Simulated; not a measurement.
# Cr2O6Sr2, PBE +U: a self-consistent calculation at fixed positions

Program: an electronic-structure code (development build), plane waves with its own PAW datasets. The cell is a known structure type with other elements put in, at an estimated volume. It was generated, and needn't be a real material.

## Input

Lengths are in Å, energies in eV and positions fractional. Keys for the starting density, mixing and convergence are left out.

```yaml
crystal:
  lattice:
    - [0.0, 3.85451891, 3.85451891]
    - [3.85451891, 0.0, 3.85451891]
    - [3.85451891, 3.85451891, 0.0]
  symmetry: { detect: false, time_reversal: true }
  atoms:
    - { symbol: Cr, position: [0.0, 0.0, 0.0], spin: 2.0 }
    - { symbol: Cr, position: [0.5, 0.5, 0.5], spin: -2.0 }
    - { symbol: O, position: [0.75, 0.25, 0.25] }
    - { symbol: O, position: [0.25, 0.75, 0.75] }
    - { symbol: O, position: [0.25, 0.75, 0.25] }
    - { symbol: O, position: [0.75, 0.25, 0.75] }
    - { symbol: O, position: [0.25, 0.25, 0.75] }
    - { symbol: O, position: [0.75, 0.75, 0.25] }
    - { symbol: Sr, position: [0.25, 0.25, 0.25] }
    - { symbol: Sr, position: [0.75, 0.75, 0.75] }
kpoints:
  mp_grid: { grid: [4, 4, 4], shift: [0.0, 0.0, 0.0] }
magnetization:
  spin_polarized: true
scf:
  occupations: { method: gaussian, width: 0.016 }
  lower_state_search: "off"
hamiltonian:
  pseudopotentials: { kind: paw }
  xc: pbe
  hubbard:
    projectors: all-electron-ortho-atomic
    sites: [{ l: d, u_eff: 4.64, site: 0 }, { l: d, u_eff: 4.64, site: 1 }]
basis:
  ecutwfc: 420
```

## Result

- Free energy: -17249.4056 eV per cell, -1724.9406 eV per atom (its zero depends on the PAW datasets)
- Energy extrapolated to zero smearing: -17249.4056 eV per cell
- Valence electrons: 84
- k-points at the start of the run: 36
- Spin: collinear
- Total spin moment of the cell: about 0.0 μB

Electrons near each atom are the smooth valence density's integral over a sphere (radii in Å: Cr 1.40, O 0.95, Sr 1.40). The spheres may overlap, only waves up to 11 Å⁻¹ are summed, and the values aren't ionic charges. The spin moments are the program's own, from other spheres that don't overlap.

| Atom | Electrons | Spin moment, μB |
|---|---|---|
| Cr 1 | 14.45 | 1.86 |
| Cr 2 | 14.45 | -1.86 |
| O 3 | 5.72 | -0.04 |
| O 4 | 5.72 | -0.04 |
| O 5 | 5.72 | 0.00 |
| O 6 | 5.72 | 0.00 |
| O 7 | 5.72 | 0.04 |
| O 8 | 5.72 | 0.04 |
| Sr 9 | 8.07 | 0.00 |
| Sr 10 | 8.07 | 0.00 |

Long-wave Fourier components of the smooth valence density, as its integral over the cell times exp(-iG·r), in electrons:

| h k l | d, Å | Re | Im |
|---|---|---|---|
| 1 1 0 | 3.854 | 19.2 | 0.00 |
| 0 1 1 | 3.854 | 19.2 | 0.00 |
| 1 0 1 | 3.854 | 19.2 | 0.00 |
| 1 -1 0 | 2.726 | 16.9 | 0.00 |
| 0 1 -1 | 2.726 | 16.9 | 0.00 |
| 1 0 -1 | 2.726 | 17.0 | 0.00 |
| 1 2 1 | 2.726 | 16.9 | 0.00 |
| 2 1 1 | 2.726 | 16.9 | 0.00 |
| 1 1 2 | 2.726 | 16.9 | 0.00 |
| 0 2 1 | 2.324 | 0.04 | 0.00 |
| 1 2 0 | 2.324 | -0.04 | 0.00 |
| 1 -1 -1 | 2.324 | 0.05 | 0.00 |
| 2 0 1 | 2.324 | 0.05 | 0.00 |
| 1 1 -1 | 2.324 | -0.05 | 0.00 |

This state isn't known to be the ground state.
